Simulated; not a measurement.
# SrO6GeTe, Hartree-Fock: a self-consistent calculation at fixed positions

Program: an electronic-structure code (development build), plane waves with its own PAW datasets. The cell is strained, with displaced atoms. It was generated, and needn't be a real material.

## Input

Lengths are in Å, energies in eV and positions fractional. Keys for the starting density, mixing and convergence are left out.

```yaml
crystal:
  lattice:
    - [2.401766, 4.214722, 0.023043]
    - [-2.668742, 4.368861, 0.121513]
    - [-0.105046, 0.089033, 5.587092]
  atoms:
    - { symbol: Sr, position: [0.99498, 0.014341, 0.006149] }
    - { symbol: O, position: [0.386007, 0.636365, 0.312666] }
    - { symbol: O, position: [0.9971, 0.38674, 0.296621] }
    - { symbol: O, position: [0.624318, 0.998734, 0.29325] }
    - { symbol: O, position: [0.992361, 0.62047, 0.678159] }
    - { symbol: O, position: [0.616988, 0.393641, 0.688119] }
    - { symbol: O, position: [0.380205, 0.991638, 0.671474] }
    - { symbol: Ge, position: [0.680106, 0.660724, 0.502377] }
    - { symbol: Te, position: [0.331364, 0.344094, 0.484357] }
kpoints:
  mp_grid: { grid: [3, 3, 2], shift: [0, 0, 0] }
magnetization:
  spin_polarized: false
scf:
  occupations: { method: methfessel_paxton, width: 0.2802 }
hamiltonian:
  pseudopotentials: { kind: paw }
  xc: hf
basis:
  ecutwfc: 420
```

## Result

The hybrid ran on the mesh above. Its free energy and density were then corrected to a 4×4×3 mesh, by adding the change that a PBE run showed between the two meshes.

- Free energy: -18034.7462 eV per cell, -2003.8607 eV per atom (its zero depends on the PAW datasets)
- Valence electrons: 76
- k-points at the start of the run: 10
- Spin: not polarised

Electrons near each atom are the smooth valence density's integral over a sphere (radii in Å: Sr 1.40, O 0.95, Ge 1.40, Te 1.40). The spheres may overlap, only waves up to 11 Å⁻¹ are summed, and the values aren't ionic charges.

| Atom | Electrons |
|---|---|
| Sr 1 | 7.93 |
| O 2 | 5.98 |
| O 3 | 5.96 |
| O 4 | 5.88 |
| O 5 | 5.98 |
| O 6 | 5.96 |
| O 7 | 5.90 |
| Ge 8 | 14.96 |
| Te 9 | 15.32 |

Long-wave Fourier components of the smooth valence density, as the integral over the cell of the density times exp(-iG·r), in electrons:

| h k l | d, Å | Re | Im |
|---|---|---|---|
| 0 0 1 | 5.582 | -29.9 | -2.15 |
| 0 1 0 | 4.478 | -10.8 | 0.43 |
| 1 1 0 | 4.284 | -9.63 | -0.79 |
| 1 0 0 | 4.246 | -8.84 | 0.76 |
| 0 1 1 | 3.579 | 17.3 | -2.09 |
| 1 1 1 | 3.451 | 17.9 | 0.72 |
| 0 1 -1 | 3.413 | 18.8 | -1.29 |
| 1 0 -1 | 3.405 | 17.0 | 0.09 |
| 1 0 1 | 3.355 | 15.2 | 0.39 |
| 1 1 -1 | 3.349 | 15.3 | -0.70 |
| 0 0 2 | 2.791 | 2.90 | -1.32 |
| 1 2 0 | 2.554 | 9.87 | -0.74 |
| 1 -1 0 | 2.530 | 8.73 | 0.01 |
| 2 1 0 | 2.425 | 7.38 | -1.11 |

This state isn't known to be the ground state.
